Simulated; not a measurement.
# Li2In4As4, r2SCAN: a self-consistent calculation at fixed positions

Program: an electronic-structure code (development build), plane waves with its own PAW datasets. The cell is a known structure type with other elements put in, at an estimated volume. It was generated, and needn't be a real material.

## Input

Lengths are in Å, energies in eV and positions fractional. Keys for the starting density, mixing and convergence are left out.

```yaml
crystal:
  lattice:
    - [1.963903, 3.401578, 0.0]
    - [-1.963903, 3.401578, 0.0]
    - [0.0, 0.0, 17.086841]
  atoms:
    - { symbol: Li, position: [0.0, 0.0, 0.5] }
    - { symbol: Li, position: [0.0, 0.0, 0.0] }
    - { symbol: In, position: [0.6667, 0.6666, 0.32753] }
    - { symbol: In, position: [0.3334, 0.3333, 0.82753] }
    - { symbol: In, position: [0.6667, 0.6666, 0.17247] }
    - { symbol: In, position: [0.3333, 0.3333, 0.67247] }
    - { symbol: As, position: [0.3333, 0.3334, 0.39116] }
    - { symbol: As, position: [0.6666, 0.6667, 0.89116] }
    - { symbol: As, position: [0.3333, 0.3334, 0.10884] }
    - { symbol: As, position: [0.6667, 0.6667, 0.60884] }
kpoints:
  mp_grid: { grid: [5, 5, 1], shift: [0.0, 0.0, 0.5] }
magnetization:
  spin_polarized: false
scf:
  occupations: { method: fermi_dirac }
  lower_state_search: "off"
hamiltonian:
  pseudopotentials: { kind: paw }
  xc: r2scan
basis:
  ecutwfc: 500
```

## Result

- Free energy: -42318.1814 eV per cell, -4231.8181 eV per atom (its zero depends on the PAW datasets)
- Energy extrapolated to zero smearing: -42318.1287 eV per cell
- Valence electrons: 118
- k-points at the start of the run: 9
- Spin: not polarised

Electrons near each atom are the smooth valence density's integral over a sphere (radii in Å: Li 1.40, In 1.40, As 1.40). The spheres may overlap, only waves up to 11 Å⁻¹ are summed, and the values aren't ionic charges.

| Atom | Electrons |
|---|---|
| Li 1 | 2.40 |
| Li 2 | 2.40 |
| In 3 | 11.72 |
| In 4 | 11.72 |
| In 5 | 11.72 |
| In 6 | 11.72 |
| As 7 | 14.27 |
| As 8 | 14.27 |
| As 9 | 14.27 |
| As 10 | 14.27 |

Long-wave Fourier components of the smooth valence density, as its integral over the cell times exp(-iG·r), in electrons:

| h k l | d, Å | Re | Im |
|---|---|---|---|
| 0 0 2 | 8.543 | -10.0 | 0.00 |
| 0 0 4 | 4.272 | -54.4 | 0.00 |
| 0 1 0 | 3.402 | -34.9 | 0.00 |
| 1 0 0 | 3.402 | -34.9 | 0.00 |
| 1 1 0 | 3.402 | -34.9 | 0.00 |
| 0 1 1 | 3.336 | 1.57 | 0.02 |
| 0 1 -1 | 3.336 | -1.57 | -0.02 |
| 1 0 1 | 3.336 | 1.56 | -0.01 |
| 1 0 -1 | 3.336 | -1.58 | 0.01 |
| 1 1 1 | 3.336 | -1.56 | -0.01 |
| 1 1 -1 | 3.336 | 1.58 | 0.01 |
| 0 1 2 | 3.160 | 8.39 | 0.00 |
| 0 1 -2 | 3.160 | 8.39 | 0.00 |
| 1 0 2 | 3.160 | 8.39 | -0.01 |

This state isn't known to be the ground state.
